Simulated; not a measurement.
# Os2Dy4B4, PBE +U: a self-consistent calculation at fixed positions

Program: an electronic-structure code (development build), plane waves with its own PAW datasets. The cell is a known structure type with other elements put in, then strained and with its atoms displaced. It was generated, and needn't be a real material.

## Input

Lengths are in Å, energies in eV and positions fractional. Keys for the starting density, mixing and convergence are left out.

```yaml
crystal:
  lattice:
    - [6.528223, -0.223, 0.01645]
    - [-0.223, 6.740338, 0.092841]
    - [0.009657, 0.054503, 3.894394]
  atoms:
    - { symbol: Os, position: [0.994536, 0.985383, 0.983375], spin: 2.0 }
    - { symbol: Os, position: [0.49769, 0.50453, 0.966432], spin: 2.0 }
    - { symbol: Dy, position: [0.159562, 0.679872, 0.489549], spin: 5.0 }
    - { symbol: Dy, position: [0.29302, 0.193186, 0.535533], spin: 5.0 }
    - { symbol: Dy, position: [0.811183, 0.300063, 0.4656], spin: 5.0 }
    - { symbol: Dy, position: [0.668506, 0.850489, 0.443586], spin: 5.0 }
    - { symbol: B, position: [0.366822, 0.893745, 0.991328] }
    - { symbol: B, position: [0.127083, 0.384314, 0.982976] }
    - { symbol: B, position: [0.602756, 0.129125, 0.011643] }
    - { symbol: B, position: [0.9032, 0.639003, 0.003496] }
kpoints:
  mp_grid: { grid: [3, 3, 5], shift: [0.5, 0.5, 0.5] }
magnetization:
  spin_polarized: true
scf:
  occupations: { method: gaussian, width: 0.099 }
hamiltonian:
  pseudopotentials: { kind: paw }
  xc: pbe
  hubbard:
    projectors: all-electron-ortho-atomic
    sites: [{ species: Dy, l: f, u_eff: 3.32 }]
basis:
  ecutwfc: 420
```

## Result

- Free energy: -65811.5740 eV per cell, -6581.1574 eV per atom (its zero depends on the PAW datasets)
- Energy extrapolated to zero smearing: -65811.5563 eV per cell
- Valence electrons: 124
- k-points at the start of the run: 23
- Spin: collinear
- Total spin moment of the cell: about 20.1 μB

Electrons near each atom are the smooth valence density's integral over a sphere (radii in Å: Os 1.40, Dy 1.40, B 1.15). The spheres may overlap, only waves up to 11 Å⁻¹ are summed, and the values aren't ionic charges. The spin moments are the program's own, from other spheres that don't overlap.

| Atom | Electrons | Spin moment, μB |
|---|---|---|
| Os 1 | 14.71 | -0.19 |
| Os 2 | 14.52 | -0.11 |
| Dy 3 | 17.87 | 4.97 |
| Dy 4 | 17.89 | 4.96 |
| Dy 5 | 17.84 | 4.96 |
| Dy 6 | 17.86 | 4.97 |
| B 7 | 2.51 | 0.01 |
| B 8 | 2.55 | 0.00 |
| B 9 | 2.58 | -0.01 |
| B 10 | 2.53 | 0.00 |

Long-wave Fourier components of the smooth valence density, as its integral over the cell times exp(-iG·r), in electrons:

| h k l | d, Å | Re | Im |
|---|---|---|---|
| 0 1 0 | 6.727 | 3.81 | -1.47 |
| 1 0 0 | 6.517 | 2.88 | -0.61 |
| 1 -1 0 | 4.846 | 8.30 | 3.40 |
| 1 1 0 | 4.531 | 9.05 | 5.88 |
| 0 0 1 | 3.893 | -27.2 | -2.31 |
| 0 1 1 | 3.411 | 2.55 | 2.04 |
| 0 2 0 | 3.363 | -13.6 | 2.84 |
| 1 0 1 | 3.352 | 7.02 | -0.45 |
| 1 0 -1 | 3.333 | -11.4 | 1.52 |
| 0 1 -1 | 3.329 | -6.45 | 5.31 |
| 2 0 0 | 3.259 | -13.0 | -6.48 |
| 1 -2 0 | 3.074 | 26.1 | 6.70 |
| 1 -1 -1 | 3.058 | 19.6 | -10.4 |
| 2 -1 0 | 3.013 | -32.2 | -11.0 |

This state isn't known to be the ground state. An open f shell has many self-consistent states, and a run often ends in a higher one.
